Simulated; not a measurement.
# Ce2V2O8, a composed functional: a self-consistent calculation at fixed positions

Program: an electronic-structure code (development build), plane waves with its own PAW datasets. The cell is a known structure type with other elements put in, then strained and with its atoms displaced. It was generated, and needn't be a real material.

## Input

Lengths are in Å, energies in eV and positions fractional. Keys for the starting density, mixing and convergence are left out.

```yaml
crystal:
  lattice:
    - [-3.654632, 3.673763, 3.259775]
    - [3.692457, -3.672454, 3.300778]
    - [3.633105, 3.650926, -3.258305]
  atoms:
    - { symbol: Ce, position: [0.870055, 0.120757, 0.742941] }
    - { symbol: Ce, position: [0.124895, 0.87587, 0.247452] }
    - { symbol: V, position: [0.623238, 0.379371, 0.248308] }
    - { symbol: V, position: [0.378753, 0.627837, 0.746834] }
    - { symbol: O, position: [0.647625, 0.207229, 0.437531] }
    - { symbol: O, position: [0.204717, 0.270367, 0.564565] }
    - { symbol: O, position: [0.266838, 0.20425, 0.0568] }
    - { symbol: O, position: [0.207962, 0.645639, 0.931292] }
    - { symbol: O, position: [0.354915, 0.796588, 0.567519] }
    - { symbol: O, position: [0.787451, 0.355857, 0.053583] }
    - { symbol: O, position: [0.735252, 0.79645, 0.943662] }
    - { symbol: O, position: [0.7808, 0.729376, 0.441622] }
kpoints:
  mp_grid: { grid: [4, 4, 4], shift: [0.0, 0.5, 0.5] }
magnetization:
  spin_polarized: false
scf:
  occupations: { method: fermi_dirac }
  lower_state_search: standard
hamiltonian:
  pseudopotentials: { kind: paw }
  xc: { exchange: r2scan, correlation: pbe }
basis:
  ecutwfc: 500
```

## Result

- Free energy: -23577.5299 eV per cell, -1964.7942 eV per atom (its zero depends on the PAW datasets)
- Energy extrapolated to zero smearing: -23577.3121 eV per cell
- Valence electrons: 98
- k-points at the start of the run: 32
- Spin: not polarised

Electrons near each atom are the smooth valence density's integral over a sphere (radii in Å: Ce 1.40, V 1.40, O 0.95). The spheres may overlap, only waves up to 11 Å⁻¹ are summed, and the values aren't ionic charges.

| Atom | Electrons |
|---|---|
| Ce 1 | 9.24 |
| Ce 2 | 9.21 |
| V 3 | 14.03 |
| V 4 | 14.21 |
| O 5 | 5.73 |
| O 6 | 5.74 |
| O 7 | 5.74 |
| O 8 | 5.74 |
| O 9 | 5.77 |
| O 10 | 5.74 |
| O 11 | 5.75 |
| O 12 | 5.75 |

Long-wave Fourier components of the smooth valence density, as its integral over the cell times exp(-iG·r), in electrons:

| h k l | d, Å | Re | Im |
|---|---|---|---|
| 1 -1 0 | 5.195 | 0.58 | 0.19 |
| 0 0 1 | 5.164 | -0.10 | 0.84 |
| 0 1 0 | 4.915 | -5.48 | 0.41 |
| 1 0 0 | 4.888 | -6.51 | 0.50 |
| 0 1 -1 | 4.886 | 5.87 | -0.22 |
| 1 0 -1 | 4.859 | -5.79 | -0.22 |
| 1 -1 -1 | 3.663 | 35.9 | -0.38 |
| 1 -1 1 | 3.662 | -35.7 | -2.06 |
| 1 1 -1 | 3.280 | 0.09 | 0.34 |
| 1 -2 0 | 2.948 | 14.9 | 0.47 |
| 1 -2 1 | 2.942 | 15.4 | 0.88 |
| 0 1 1 | 2.938 | -14.8 | 0.08 |
| 1 0 1 | 2.932 | 15.3 | 0.01 |
| 2 -1 0 | 2.931 | 14.5 | 0.50 |

This state isn't known to be the ground state.
